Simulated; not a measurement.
# HfV, HSE06: a self-consistent calculation at fixed positions

Program: an electronic-structure code (development build), plane waves with its own PAW datasets. The cell is a known structure type with other elements put in, at an estimated volume. It was generated, and needn't be a real material.

## Input

Lengths are in Å, energies in eV and positions fractional. Keys for the starting density, mixing and convergence are left out.

```yaml
crystal:
  lattice:
    - [3.117084, 0.0, 0.0]
    - [0.0, 3.117084, 0.0]
    - [0.0, 0.0, 3.117084]
  atoms:
    - { symbol: Hf, position: [0.0, 0.0, 0.0] }
    - { symbol: V, position: [0.5, 0.5, 0.5] }
kpoints:
  mp_grid: { grid: [4, 4, 4], shift: [0, 0, 0] }
magnetization:
  spin_polarized: false
scf:
  occupations: { method: fermi_dirac }
hamiltonian:
  pseudopotentials: { kind: paw }
  xc: hse06
basis:
  ecutwfc: 420
```

## Result

The hybrid ran on the mesh above. Its free energy and density were then corrected to a 6×6×6 mesh, by adding the change that a PBE run showed between the two meshes.

- Free energy: -18631.3824 eV per cell, -9315.6912 eV per atom (its zero depends on the PAW datasets)
- Valence electrons: 39
- k-points at the start of the run: 10
- Spin: not polarised

Electrons near each atom are the smooth valence density's integral over a sphere (radii in Å: Hf 1.40, V 1.40). The spheres may overlap, only waves up to 11 Å⁻¹ are summed, and the values aren't ionic charges.

| Atom | Electrons |
|---|---|
| Hf 1 | 24.50 |
| V 2 | 12.61 |

Long-wave Fourier components of the smooth valence density, as its integral over the cell times exp(-iG·r), in electrons:

| h k l | d, Å | Re | Im |
|---|---|---|---|
| 0 0 1 | 3.117 | 9.29 | 0.00 |
| 0 1 0 | 3.117 | 9.29 | 0.00 |
| 1 0 0 | 3.117 | 9.29 | 0.00 |
| 0 1 1 | 2.204 | 19.8 | 0.00 |
| 0 1 -1 | 2.204 | 19.8 | 0.00 |
| 1 0 1 | 2.204 | 19.8 | 0.00 |
| 1 0 -1 | 2.204 | 19.8 | 0.00 |
| 1 1 0 | 2.204 | 19.8 | 0.00 |
| 1 -1 0 | 2.204 | 19.8 | 0.00 |
| 1 1 1 | 1.800 | 5.69 | 0.00 |
| 1 1 -1 | 1.800 | 5.69 | 0.00 |
| 1 -1 1 | 1.800 | 5.69 | 0.00 |
| 1 -1 -1 | 1.800 | 5.69 | 0.00 |
| 0 0 2 | 1.558 | 12.4 | 0.00 |

This state isn't known to be the ground state.
